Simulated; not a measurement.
# C4Ag4S4N4, PBE: a self-consistent calculation at fixed positions

Program: an electronic-structure code (development build), plane waves with its own PAW datasets. The cell is a slab in vacuum. It was generated, and needn't be a real material.

## Input

Lengths are in Å, energies in eV and positions fractional. Keys for the starting density, mixing and convergence are left out.

```yaml
crystal:
  lattice:
    - [5.9175, 0.0, 0.0]
    - [0.731369, -6.040804, 0.0]
    - [0.0, 0.0, 24.2201504]
  atoms:
    - { symbol: C, position: [0.243485, 0.608907, 0.59018838] }
    - { symbol: C, position: [0.976596, 0.361279, 0.47858966] }
    - { symbol: C, position: [0.893737, 0.516154, 0.64905255] }
    - { symbol: C, position: [0.072357, 0.720959, 0.41982551] }
    - { symbol: Ag, position: [0.564486, 0.795623, 0.48865074] }
    - { symbol: Ag, position: [0.810262, 0.033973, 0.57722766] }
    - { symbol: Ag, position: [0.483148, 0.25125, 0.42239554] }
    - { symbol: Ag, position: [0.322607, 0.106595, 0.64255247] }
    - { symbol: S, position: [0.31644, 0.718676, 0.38114054] }
    - { symbol: S, position: [0.779669, 0.206525, 0.35094745] }
    - { symbol: S, position: [0.778182, 0.321434, 0.51261843] }
    - { symbol: S, position: [0.286853, 0.857913, 0.54948627] }
    - { symbol: "N", position: [0.319514, 0.42636, 0.60557757] }
    - { symbol: "N", position: [0.143248, 0.320855, 0.45821114] }
    - { symbol: "N", position: [0.847762, 0.704592, 0.63346616] }
    - { symbol: "N", position: [0.903373, 0.762213, 0.44099497] }
kpoints:
  mp_grid: { grid: [3, 3, 1], shift: [0.5, 0.0, 0.0] }
magnetization:
  spin_polarized: false
scf:
  occupations: { method: fermi_dirac }
  lower_state_search: "off"
hamiltonian:
  pseudopotentials: { kind: paw }
  xc: pbe
efield:
  axis: 3
  dipole_correction: true
  amplitude: -0.155
basis:
  ecutwfc: 420
```

## Result

- Free energy: -36497.2909 eV per cell, -2281.0807 eV per atom (its zero depends on the PAW datasets)
- Energy extrapolated to zero smearing: -36497.1184 eV per cell
- Valence electrons: 136
- k-points at the start of the run: 5
- Spin: not polarised

Electrons near each atom are the smooth valence density's integral over a sphere (radii in Å: C 1.06, Ag 1.40, S 1.32, N 1.02). The spheres may overlap, only waves up to 11 Å⁻¹ are summed, and the values aren't ionic charges.

| Atom | Electrons |
|---|---|
| C 1 | 4.45 |
| C 2 | 5.44 |
| C 3 | 4.30 |
| C 4 | 4.92 |
| Ag 5 | 18.07 |
| Ag 6 | 17.93 |
| Ag 7 | 17.91 |
| Ag 8 | 17.84 |
| S 9 | 5.38 |
| S 10 | 4.90 |
| S 11 | 6.09 |
| S 12 | 5.49 |
| N 13 | 5.21 |
| N 14 | 5.49 |
| N 15 | 5.19 |
| N 16 | 5.41 |

Long-wave Fourier components of the smooth valence density, as its integral over the cell times exp(-iG·r), in electrons:

| h k l | d, Å | Re | Im |
|---|---|---|---|
| 0 0 1 | 24.220 | -113 | 13.4 |
| 0 0 2 | 12.110 | 58.6 | -15.2 |
| 0 0 3 | 8.073 | -4.54 | 2.92 |
| 0 0 4 | 6.055 | -23.5 | 15.3 |
| 0 1 0 | 6.041 | 19.7 | -9.28 |
| 1 0 0 | 5.875 | -18.0 | 2.46 |
| 0 1 1 | 5.861 | -15.6 | 15.8 |
| 0 1 -1 | 5.861 | -15.8 | -6.59 |
| 1 0 1 | 5.709 | 21.2 | 0.24 |
| 1 0 -1 | 5.709 | 11.1 | -10.7 |
| 0 1 2 | 5.406 | 7.44 | -11.4 |
| 0 1 -2 | 5.406 | 5.02 | 23.5 |
| 1 0 2 | 5.285 | -14.6 | 1.22 |
| 1 0 -2 | 5.285 | -8.03 | 21.9 |

This state isn't known to be the ground state.
